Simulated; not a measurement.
# O7C4H4, r2SCAN: a self-consistent calculation at fixed positions

Program: an electronic-structure code (development build), plane waves with its own PAW datasets. The cell is a crystal's, with a point defect. It was generated, and needn't be a real material.

## Input

Lengths are in Å, energies in eV and positions fractional. Keys for the starting density, mixing and convergence are left out.

```yaml
crystal:
  lattice:
    - [5.310391, -0.021205, 0.003815]
    - [-0.023824, 6.039114, 0.016486]
    - [-2.377826, 0.022929, 4.86403]
  atoms:
    - { symbol: O, position: [0.310084, 0.606692, 0.177944] }
    - { symbol: O, position: [0.667109, 0.108381, 0.310476] }
    - { symbol: O, position: [0.676144, 0.391204, 0.825152] }
    - { symbol: O, position: [0.319408, 0.894333, 0.679823] }
    - { symbol: O, position: [0.178968, 0.390353, 0.800405] }
    - { symbol: O, position: [0.831072, 0.899475, 0.701161] }
    - { symbol: O, position: [0.820471, 0.614736, 0.212569] }
    - { symbol: C, position: [0.346907, 0.503709, 0.988376] }
    - { symbol: C, position: [0.643964, 0.998507, 0.49852] }
    - { symbol: C, position: [0.641912, 0.500595, 0.999771] }
    - { symbol: C, position: [0.363565, 0.001634, 0.505159] }
    - { symbol: H, position: [0.003483, 0.398739, 0.826492] }
    - { symbol: H, position: [0.001839, 0.913914, 0.692638] }
    - { symbol: H, position: [0.008683, 0.596822, 0.19972] }
    - { symbol: H, position: [0.001059, 0.099897, 0.306901] }
kpoints:
  mp_grid: { grid: [4, 3, 4], shift: [0.0, 0.5, 0.0] }
magnetization:
  spin_polarized: false
scf:
  occupations: { method: fermi_dirac }
  lower_state_search: "off"
hamiltonian:
  pseudopotentials: { kind: paw }
  xc: r2scan
total_charge: -1
basis:
  ecutwfc: 500
```

## Result

- Free energy: -5038.9126 eV per cell, -335.9275 eV per atom (its zero depends on the PAW datasets)
- Energy extrapolated to zero smearing: -5038.8356 eV per cell
- Valence electrons: 63
- k-points at the start of the run: 26
- Spin: not polarised

Electrons near each atom are the smooth valence density's integral over a sphere (radii in Å: O 0.95, C 1.06, H 0.66). The spheres may overlap, only waves up to 11 Å⁻¹ are summed, and the values aren't ionic charges.

| Atom | Electrons |
|---|---|
| O 1 | 5.92 |
| O 2 | 5.94 |
| O 3 | 6.00 |
| O 4 | 5.97 |
| O 5 | 6.20 |
| O 6 | 6.22 |
| O 7 | 6.04 |
| C 8 | 5.65 |
| C 9 | 5.65 |
| C 10 | 5.49 |
| C 11 | 4.69 |
| H 12 | 0.97 |
| H 13 | 1.16 |
| H 14 | 0.90 |
| H 15 | 0.47 |

Long-wave Fourier components of the smooth valence density, as its integral over the cell times exp(-iG·r), in electrons:

| h k l | d, Å | Re | Im |
|---|---|---|---|
| 0 1 0 | 6.039 | -3.71 | 3.26 |
| 0 0 1 | 4.866 | 1.68 | 4.83 |
| 1 0 0 | 4.772 | -6.86 | 4.02 |
| 1 0 -1 | 4.547 | -4.18 | -3.66 |
| 0 1 1 | 3.799 | -17.8 | 2.46 |
| 0 1 -1 | 3.779 | -24.2 | -4.80 |
| 1 -1 0 | 3.753 | -4.55 | 1.74 |
| 1 1 0 | 3.736 | 0.96 | 5.48 |
| 1 -1 -1 | 3.649 | 6.12 | -4.55 |
| 1 1 -1 | 3.615 | 2.34 | -0.85 |
| 0 2 0 | 3.019 | 16.0 | 3.90 |
| 1 0 1 | 2.841 | 4.39 | 0.64 |
| 1 0 -2 | 2.699 | -0.75 | -2.02 |
| 2 0 -1 | 2.651 | -3.32 | 0.35 |

This state isn't known to be the ground state.
